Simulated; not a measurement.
# Tl3Be3Ge3, r2SCAN: a self-consistent calculation at fixed positions

Program: an electronic-structure code (development build), plane waves with its own PAW datasets. The cell is a known structure type with other elements put in, at an estimated volume. It was generated, and needn't be a real material.

## Input

Lengths are in Å, energies in eV and positions fractional. Keys for the starting density, mixing and convergence are left out.

```yaml
crystal:
  lattice:
    - [3.429772, 5.940536, 0.0]
    - [-3.429772, 5.940536, 0.0]
    - [0.0, 0.0, 4.052272]
  atoms:
    - { symbol: Tl, position: [0.0, 0.0, 0.0] }
    - { symbol: Tl, position: [0.3333, 0.3334, 0.5] }
    - { symbol: Tl, position: [0.6667, 0.6666, 0.5] }
    - { symbol: Be, position: [0.5856, 0.4144, 0.0] }
    - { symbol: Be, position: [0.4144, 0.0, 0.0] }
    - { symbol: Be, position: [0.0, 0.5856, 0.0] }
    - { symbol: Ge, position: [0.2428, 0.7572, 0.5] }
    - { symbol: Ge, position: [0.7572, 0.0, 0.5] }
    - { symbol: Ge, position: [0.0, 0.2428, 0.5] }
kpoints:
  mp_grid: { grid: [3, 3, 5], shift: [0.0, 0.0, 0.0] }
magnetization:
  spin_polarized: false
scf:
  occupations: { method: fermi_dirac }
  lower_state_search: "off"
hamiltonian:
  pseudopotentials: { kind: paw }
  xc: r2scan
basis:
  ecutwfc: 500
```

## Result

- Free energy: -47554.5306 eV per cell, -5283.8367 eV per atom (its zero depends on the PAW datasets)
- Energy extrapolated to zero smearing: -47554.4852 eV per cell
- Valence electrons: 87
- k-points at the start of the run: 12
- Spin: not polarised

Electrons near each atom are the smooth valence density's integral over a sphere (radii in Å: Tl 1.40, Be 1.31, Ge 1.40). The spheres may overlap, only waves up to 11 Å⁻¹ are summed, and the values aren't ionic charges.

| Atom | Electrons |
|---|---|
| Tl 1 | 11.77 |
| Tl 2 | 11.54 |
| Tl 3 | 11.54 |
| Be 4 | 1.31 |
| Be 5 | 1.31 |
| Be 6 | 1.31 |
| Ge 7 | 12.97 |
| Ge 8 | 12.97 |
| Ge 9 | 12.97 |

Long-wave Fourier components of the smooth valence density, as its integral over the cell times exp(-iG·r), in electrons:

| h k l | d, Å | Re | Im |
|---|---|---|---|
| 0 1 0 | 5.941 | 12.6 | 0.00 |
| 1 0 0 | 5.941 | 12.6 | 0.00 |
| 1 1 0 | 5.941 | 12.6 | 0.00 |
| 0 0 1 | 4.052 | -39.7 | 0.00 |
| 1 2 0 | 3.430 | 13.5 | 18.5 |
| 1 -1 0 | 3.430 | 13.5 | 18.5 |
| 2 1 0 | 3.430 | 13.5 | -18.5 |
| 0 1 1 | 3.348 | 3.82 | 0.00 |
| 0 1 -1 | 3.348 | 3.82 | 0.00 |
| 1 0 1 | 3.348 | 3.81 | 0.00 |
| 1 0 -1 | 3.348 | 3.81 | 0.00 |
| 1 1 1 | 3.348 | 3.81 | 0.00 |
| 1 1 -1 | 3.348 | 3.81 | 0.00 |
| 0 2 0 | 2.970 | -8.70 | 0.00 |

This state isn't known to be the ground state.
